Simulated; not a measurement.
# AlTiCu2, r2SCAN with spin-orbit coupling: a self-consistent calculation at fixed positions

Program: an electronic-structure code (development build), plane waves with its own PAW datasets. The cell matches entry 1541231 of the Crystallography Open Database, at 1.002 times its volume per atom.

## Input

Lengths are in Å, energies in eV and positions fractional. Keys for the starting density, mixing and convergence are left out.

```yaml
crystal:
  lattice:
    - [0.0, 3.014197, 3.014197]
    - [3.014197, 0.0, 3.014197]
    - [3.014197, 3.014197, 0.0]
  atoms:
    - { symbol: Al, position: [0.0, 0.0, 0.0] }
    - { symbol: Ti, position: [0.5, 0.5, 0.5], spin: 1, spin_axis: [0.70711, 0.70711, 0.0] }
    - { symbol: Cu, position: [0.25, 0.25, 0.25], spin: 1, spin_axis: [0.70711, 0.70711, 0.0] }
    - { symbol: Cu, position: [0.75, 0.75, 0.75], spin: 1, spin_axis: [0.70711, 0.70711, 0.0] }
kpoints:
  mp_grid: { grid: [5, 5, 5], shift: [0.0, 0.0, 0.0] }
magnetization:
  noncollinear: true
  spin_orbit: true
scf:
  occupations: { method: fermi_dirac }
hamiltonian:
  pseudopotentials: { kind: paw_fr }
  xc: r2scan
basis:
  ecutwfc: 500
```

## Result

- Free energy: -16304.3226 eV per cell, -4076.0807 eV per atom (its zero depends on the PAW datasets)
- Energy extrapolated to zero smearing: -16304.2986 eV per cell
- Valence electrons: 53
- k-points at the start of the run: 27
- Spin: spinor wavefunctions, with every site's spin moment under 0.01 μB

Electrons near each atom are the smooth valence density's integral over a sphere (radii in Å: Al 1.40, Ti 1.40, Cu 1.40). The spheres may overlap, only waves up to 11 Å⁻¹ are summed, and the values aren't ionic charges.

| Atom | Electrons |
|---|---|
| Al 1 | 2.38 |
| Ti 2 | 11.01 |
| Cu 3 | 18.83 |
| Cu 4 | 18.83 |

Long-wave Fourier components of the smooth valence density, as its integral over the cell times exp(-iG·r), in electrons:

| h k l | d, Å | Re | Im |
|---|---|---|---|
| 0 0 1 | 3.481 | -7.21 | 0.00 |
| 0 1 0 | 3.481 | -7.21 | 0.00 |
| 1 0 0 | 3.481 | -7.21 | 0.00 |
| 1 1 1 | 3.481 | -7.21 | 0.00 |
| 0 1 1 | 3.014 | -21.4 | 0.00 |
| 1 0 1 | 3.014 | -21.4 | 0.00 |
| 1 1 0 | 3.014 | -21.4 | 0.00 |
| 0 1 -1 | 2.131 | 28.9 | 0.00 |
| 1 0 -1 | 2.131 | 28.9 | 0.00 |
| 1 1 2 | 2.131 | 28.9 | 0.00 |
| 1 2 1 | 2.131 | 28.9 | 0.00 |
| 1 -1 0 | 2.131 | 28.9 | 0.00 |
| 2 1 1 | 2.131 | 28.9 | 0.00 |
| 0 1 2 | 1.818 | -4.40 | 0.00 |

This state isn't known to be the ground state.
